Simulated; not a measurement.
# Cr2Fe2O6, a composed functional +U: a self-consistent calculation at fixed positions

Program: an electronic-structure code (development build), plane waves with its own PAW datasets. The cell is strained, with displaced atoms. It was generated, and needn't be a real material.

## Input

Lengths are in Å, energies in eV and positions fractional. Keys for the starting density, mixing and convergence are left out.

```yaml
crystal:
  lattice:
    - [2.602356, 4.476647, -0.008628]
    - [-2.594477, 4.472098, -0.000548]
    - [-2.60451, 1.484323, 4.755416]
  atoms:
    - { symbol: Cr, position: [0.379946, 0.299775, 0.045705] }
    - { symbol: Cr, position: [0.620103, 0.747563, 0.907649] }
    - { symbol: Fe, position: [0.144237, 0.728395, 0.449816] }
    - { symbol: Fe, position: [0.869005, 0.281386, 0.557289] }
    - { symbol: O, position: [0.585072, 0.179705, 0.727386] }
    - { symbol: O, position: [0.2922, 0.749388, 0.766354] }
    - { symbol: O, position: [0.952911, 0.514364, 0.742142] }
    - { symbol: O, position: [0.414038, 0.840551, 0.217467] }
    - { symbol: O, position: [0.68032, 0.176321, 0.257703] }
    - { symbol: O, position: [0.070983, 0.511613, 0.233077] }
kpoints:
  mp_grid: { grid: [4, 5, 4], shift: [0.5, 0.0, 0.0] }
magnetization:
  spin_polarized: false
scf:
  occupations: { method: fermi_dirac }
  lower_state_search: "off"
hamiltonian:
  pseudopotentials: { kind: paw }
  xc:
    exchange: { pbe: { weight: 1.0, kappa: 1.131, mu: 0.1176 } }
    correlation: { pbe: { weight: 1.0, beta: 0.0815 } }
  hubbard:
    projectors: all-electron-ortho-atomic
    sites: [{ species: Fe, l: d, u_eff: 6.16 }]
basis:
  ecutwfc: 420
```

## Result

- Free energy: -18902.7461 eV per cell, -1890.2746 eV per atom (its zero depends on the PAW datasets)
- Energy extrapolated to zero smearing: -18902.5583 eV per cell
- Valence electrons: 96
- k-points at the start of the run: 40
- Spin: not polarised

Electrons near each atom are the smooth valence density's integral over a sphere (radii in Å: Cr 1.40, Fe 1.40, O 0.95). The spheres may overlap, only waves up to 11 Å⁻¹ are summed, and the values aren't ionic charges.

| Atom | Electrons |
|---|---|
| Cr 1 | 14.77 |
| Cr 2 | 13.68 |
| Fe 3 | 15.70 |
| Fe 4 | 15.47 |
| O 5 | 5.62 |
| O 6 | 5.70 |
| O 7 | 5.59 |
| O 8 | 5.56 |
| O 9 | 5.74 |
| O 10 | 5.52 |

Eigenvalues of the Hubbard occupation matrices (for one spin):

- Fe 3 3d: 0.12 0.18 0.98 0.98 0.98
- Fe 4 3d: 0.11 0.16 0.98 0.99 0.99

Long-wave Fourier components of the smooth valence density, as its integral over the cell times exp(-iG·r), in electrons:

| h k l | d, Å | Re | Im |
|---|---|---|---|
| 0 0 1 | 4.753 | -4.17 | 3.67 |
| 0 1 1 | 4.285 | -0.69 | -1.21 |
| 1 0 0 | 4.285 | -1.73 | -1.87 |
| 1 1 0 | 4.272 | 3.60 | 4.78 |
| 1 0 -1 | 3.810 | -17.4 | -1.62 |
| 0 1 0 | 3.797 | -10.5 | 1.79 |
| 1 1 1 | 3.786 | -13.2 | 0.90 |
| 0 1 2 | 2.794 | -28.4 | -1.49 |
| 1 1 -1 | 2.791 | -31.9 | 2.35 |
| 1 0 1 | 2.788 | -34.8 | -1.90 |
| 1 -1 -1 | 2.598 | 30.1 | 0.99 |
| 2 1 0 | 2.589 | 20.8 | -5.78 |
| 1 2 1 | 2.585 | 26.0 | -7.24 |
| 1 0 -2 | 2.412 | 3.15 | -0.45 |

This state isn't known to be the ground state.
